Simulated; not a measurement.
# Cu2Ag2Se2, PBEsol with spin-orbit coupling: a self-consistent calculation at fixed positions

Program: an electronic-structure code (development build), plane waves with its own PAW datasets. The cell is a known structure type with other elements put in, then strained and with its atoms displaced. It was generated, and needn't be a real material.

## Input

Lengths are in Å, energies in eV and positions fractional. Keys for the starting density, mixing and convergence are left out.

```yaml
crystal:
  lattice:
    - [2.117698, 3.481272, -0.047641]
    - [2.079706, -3.457968, 0.000918]
    - [0.091707, 0.058466, -8.173767]
  atoms:
    - { symbol: Cu, position: [0.478947, 0.596509, 0.739973], spin: 1, spin_axis: [0.01122, 0.00715, -0.99991] }
    - { symbol: Cu, position: [0.582603, 0.4247, 0.249644], spin: 1, spin_axis: [0.01122, 0.00715, -0.99991] }
    - { symbol: Ag, position: [0.010374, 0.015463, 0.504314] }
    - { symbol: Ag, position: [0.048693, 0.036703, 0.007171] }
    - { symbol: Se, position: [0.807762, 0.175929, 0.75462] }
    - { symbol: Se, position: [0.248464, 0.788985, 0.263773] }
kpoints:
  mp_grid: { grid: [5, 5, 3], shift: [0.5, 0.0, 0.0] }
magnetization:
  noncollinear: true
  spin_orbit: true
scf:
  occupations: { method: fermi_dirac }
hamiltonian:
  pseudopotentials: { kind: paw_fr }
  xc: pbesol
basis:
  ecutwfc: 420
```

## Result

- Free energy: -39075.6323 eV per cell, -6512.6054 eV per atom (its zero depends on the PAW datasets)
- Energy extrapolated to zero smearing: -39075.6306 eV per cell
- Valence electrons: 108
- k-points at the start of the run: 75
- Spin: spinor wavefunctions, with every site's spin moment under 0.01 μB

Electrons near each atom are the smooth valence density's integral over a sphere (radii in Å: Cu 1.40, Ag 1.40, Se 1.40). The spheres may overlap, only waves up to 11 Å⁻¹ are summed, and the values aren't ionic charges.

| Atom | Electrons |
|---|---|
| Cu 1 | 18.77 |
| Cu 2 | 18.63 |
| Ag 3 | 18.12 |
| Ag 4 | 18.01 |
| Se 5 | 15.46 |
| Se 6 | 15.18 |

Long-wave Fourier components of the smooth valence density, as the integral over the cell of the density times exp(-iG·r), in electrons:

| h k l | d, Å | Re | Im |
|---|---|---|---|
| 0 0 1 | 8.172 | -1.98 | -0.29 |
| 0 0 2 | 4.086 | -27.7 | -1.36 |
| 1 0 0 | 3.608 | 2.91 | -0.25 |
| 0 1 0 | 3.574 | 9.34 | -1.86 |
| 1 -1 0 | 3.469 | 28.0 | 2.60 |
| 1 0 1 | 3.333 | -12.5 | 0.21 |
| 0 1 1 | 3.288 | 6.07 | -0.36 |
| 1 0 -1 | 3.269 | 13.2 | -3.64 |
| 0 1 -1 | 3.260 | -5.28 | -6.79 |
| 1 -1 1 | 3.209 | -33.8 | 4.31 |
| 1 -1 -1 | 3.177 | 33.7 | -7.43 |
| 1 0 2 | 2.741 | 45.6 | -8.52 |
| 0 0 3 | 2.724 | 4.18 | -0.67 |
| 0 1 2 | 2.706 | 39.0 | -5.43 |

This state isn't known to be the ground state.
